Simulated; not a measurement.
# LuAgS2, r2SCAN: a self-consistent calculation at fixed positions

Program: an electronic-structure code (development build), plane waves with its own PAW datasets. The cell is a known structure type with other elements put in, at an estimated volume. It was generated, and needn't be a real material.

## Input

Lengths are in Å, energies in eV and positions fractional. Keys for the starting density, mixing and convergence are left out.

```yaml
crystal:
  lattice:
    - [3.814169, 0.0, 0.0]
    - [-1.907085, 3.303169, 0.0]
    - [0.0, -2.202109, 6.486185]
  atoms:
    - { symbol: Lu, position: [0.5, 0.0, 0.5] }
    - { symbol: Ag, position: [0.0, 0.0, 0.0] }
    - { symbol: S, position: [0.24146, 0.48292, 0.72438] }
    - { symbol: S, position: [0.75854, 0.51708, 0.27562] }
kpoints:
  mp_grid: { grid: [6, 6, 3], shift: [0.0, 0.0, 0.0] }
magnetization:
  spin_polarized: false
scf:
  occupations: { method: fermi_dirac }
  lower_state_search: "off"
hamiltonian:
  pseudopotentials: { kind: paw }
  xc: r2scan
basis:
  ecutwfc: 500
```

## Result

- Free energy: -24165.1504 eV per cell, -6041.2876 eV per atom (its zero depends on the PAW datasets)
- Energy extrapolated to zero smearing: -24165.1504 eV per cell
- Valence electrons: 56
- k-points at the start of the run: 34
- Spin: not polarised

Electrons near each atom are the smooth valence density's integral over a sphere (radii in Å: Lu 1.40, Ag 1.40, S 1.32). The spheres may overlap, only waves up to 11 Å⁻¹ are summed, and the values aren't ionic charges.

| Atom | Electrons |
|---|---|
| Lu 1 | 22.94 |
| Ag 2 | 17.87 |
| S 3 | 5.49 |
| S 4 | 5.49 |

Long-wave Fourier components of the smooth valence density, as the integral over the cell of the density times exp(-iG·r), in electrons:

| h k l | d, Å | Re | Im |
|---|---|---|---|
| 0 0 1 | 6.486 | -6.97 | 0.00 |
| 0 1 -1 | 3.257 | -4.21 | 0.00 |
| 1 0 0 | 3.257 | -4.21 | 0.00 |
| 1 -1 0 | 3.257 | -4.21 | 0.00 |
| 0 0 2 | 3.243 | 25.6 | 0.00 |
| 0 1 0 | 3.128 | 24.9 | 0.00 |
| 1 0 -1 | 3.128 | 24.9 | 0.00 |
| 1 -1 1 | 3.128 | 24.9 | 0.00 |
| 0 1 -2 | 2.733 | 32.4 | 0.00 |
| 1 0 1 | 2.733 | 32.4 | 0.00 |
| 1 -1 -1 | 2.733 | 32.4 | 0.00 |
| 0 1 1 | 2.518 | -3.28 | 0.00 |
| 1 0 -2 | 2.518 | -3.27 | 0.00 |
| 1 -1 2 | 2.518 | -3.27 | 0.00 |

This state isn't known to be the ground state.
